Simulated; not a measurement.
# Ir2Ti2O6, a composed functional: a self-consistent calculation at fixed positions

Program: an electronic-structure code (development build), plane waves with its own PAW datasets. The cell is a known structure type with other elements put in, then strained and with its atoms displaced. It was generated, and needn't be a real material.

## Input

Lengths are in Å, energies in eV and positions fractional. Keys for the starting density, mixing and convergence are left out.

```yaml
crystal:
  lattice:
    - [2.428263, -1.595101, -4.161491]
    - [-0.049159, 3.061432, -4.295031]
    - [3.18124, 1.503737, 4.16341]
  atoms:
    - { symbol: Ir, position: [0.350598, 0.359916, 0.066146] }
    - { symbol: Ir, position: [0.62016, 0.678015, 0.949391] }
    - { symbol: Ti, position: [0.140944, 0.130609, 0.424391] }
    - { symbol: Ti, position: [0.853706, 0.866146, 0.585526] }
    - { symbol: O, position: [0.565104, 0.931434, 0.756251] }
    - { symbol: O, position: [0.244053, 0.55792, 0.760377] }
    - { symbol: O, position: [0.94245, 0.242485, 0.743576] }
    - { symbol: O, position: [0.435122, 0.043015, 0.248564] }
    - { symbol: O, position: [0.748359, 0.442228, 0.248644] }
    - { symbol: O, position: [0.07289, 0.746093, 0.270264] }
kpoints:
  mp_grid: { grid: [4, 4, 4], shift: [0.0, 0.0, 0.0] }
magnetization:
  spin_polarized: false
scf:
  occupations: { method: tetrahedron }
  lower_state_search: "off"
hamiltonian:
  pseudopotentials: { kind: paw }
  xc: { exchange: rpbe, correlation: lyp }
basis:
  ecutwfc: 420
```

## Result

- Free energy: -32298.5401 eV per cell, -3229.8540 eV per atom (its zero depends on the PAW datasets)
- Valence electrons: 94
- k-points at the start of the run: 36
- Spin: not polarised

Electrons near each atom are the smooth valence density's integral over a sphere (radii in Å: Ir 1.40, Ti 1.40, O 0.95). The spheres may overlap, only waves up to 11 Å⁻¹ are summed, and the values aren't ionic charges.

| Atom | Electrons |
|---|---|
| Ir 1 | 16.26 |
| Ir 2 | 16.38 |
| Ti 3 | 11.54 |
| Ti 4 | 11.53 |
| O 5 | 5.84 |
| O 6 | 5.75 |
| O 7 | 5.74 |
| O 8 | 5.82 |
| O 9 | 5.74 |
| O 10 | 5.79 |

Long-wave Fourier components of the smooth valence density, as its integral over the cell times exp(-iG·r), in electrons:

| h k l | d, Å | Re | Im |
|---|---|---|---|
| 0 0 1 | 4.641 | 8.09 | -0.67 |
| 0 1 0 | 4.370 | -1.52 | 2.55 |
| 1 0 0 | 4.285 | -5.53 | -1.80 |
| 1 1 -1 | 4.205 | -3.70 | 0.56 |
| 0 1 -1 | 3.878 | -12.0 | -0.21 |
| 1 1 0 | 3.792 | -11.6 | -0.70 |
| 1 0 -1 | 3.682 | -13.7 | -1.77 |
| 1 0 1 | 2.795 | -28.1 | -0.15 |
| 0 1 1 | 2.762 | -25.0 | 2.59 |
| 1 1 -2 | 2.708 | -23.4 | -1.60 |
| 1 2 -1 | 2.635 | 18.5 | -1.74 |
| 1 -1 0 | 2.634 | 17.7 | 4.33 |
| 2 1 -1 | 2.536 | 17.4 | 2.43 |
| 0 1 -2 | 2.401 | 0.70 | -0.54 |

This state isn't known to be the ground state.
